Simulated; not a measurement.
# Nb2Si2Pr, PBE: a self-consistent calculation at fixed positions

Program: an electronic-structure code (development build), plane waves with its own PAW datasets. The cell is a known structure type with other elements put in, then strained and with its atoms displaced. It was generated, and needn't be a real material.

## Input

Lengths are in Å, energies in eV and positions fractional. Keys for the starting density, mixing and convergence are left out.

```yaml
crystal:
  lattice:
    - [-0.002489, 4.290794, 0.000956]
    - [4.306065, -0.002489, -0.013226]
    - [2.167269, 2.143033, -4.992222]
  atoms:
    - { symbol: Nb, position: [0.72508, 0.229508, 0.552701] }
    - { symbol: Nb, position: [0.190567, 0.753552, 0.480663] }
    - { symbol: Si, position: [0.369711, 0.350433, 0.238606] }
    - { symbol: Si, position: [0.621746, 0.679963, 0.762743] }
    - { symbol: Pr, position: [0.051715, 0.019114, 0.980766] }
kpoints:
  mp_grid: { grid: [5, 5, 4], shift: [0.5, 0.0, 0.0] }
magnetization:
  spin_polarized: false
scf:
  occupations: { method: fermi_dirac }
  lower_state_search: "off"
hamiltonian:
  pseudopotentials: { kind: paw }
  xc: pbe
basis:
  ecutwfc: 420
```

## Result

- Free energy: -17310.2581 eV per cell, -3462.0516 eV per atom (its zero depends on the PAW datasets)
- Energy extrapolated to zero smearing: -17310.0481 eV per cell
- Valence electrons: 47
- k-points at the start of the run: 51
- Spin: not polarised

Electrons near each atom are the smooth valence density's integral over a sphere (radii in Å: Nb 1.40, Si 1.40, Pr 1.40). The spheres may overlap, only waves up to 11 Å⁻¹ are summed, and the values aren't ionic charges.

| Atom | Electrons |
|---|---|
| Nb 1 | 11.78 |
| Nb 2 | 11.71 |
| Si 3 | 3.78 |
| Si 4 | 4.20 |
| Pr 5 | 10.55 |

Long-wave Fourier components of the smooth valence density, as its integral over the cell times exp(-iG·r), in electrons:

| h k l | d, Å | Re | Im |
|---|---|---|---|
| 0 0 1 | 4.986 | -10.0 | 3.21 |
| 0 1 1 | 3.962 | 6.81 | 0.24 |
| 0 1 0 | 3.944 | 7.07 | -0.65 |
| 1 0 0 | 3.942 | 6.41 | -2.05 |
| 1 0 1 | 3.941 | -1.26 | -2.61 |
| 1 -1 0 | 3.041 | -5.53 | -3.77 |
| 1 1 1 | 3.038 | -5.52 | -4.89 |
| 0 1 2 | 2.639 | 0.84 | 1.11 |
| 1 0 -1 | 2.628 | 6.27 | -1.50 |
| 1 0 2 | 2.627 | 11.6 | -0.06 |
| 0 1 -1 | 2.623 | 2.19 | -1.73 |
| 1 -1 -1 | 2.602 | 15.4 | 2.21 |
| 1 1 2 | 2.599 | 14.9 | 0.19 |
| 1 -1 1 | 2.591 | 14.3 | 0.69 |

This state isn't known to be the ground state.
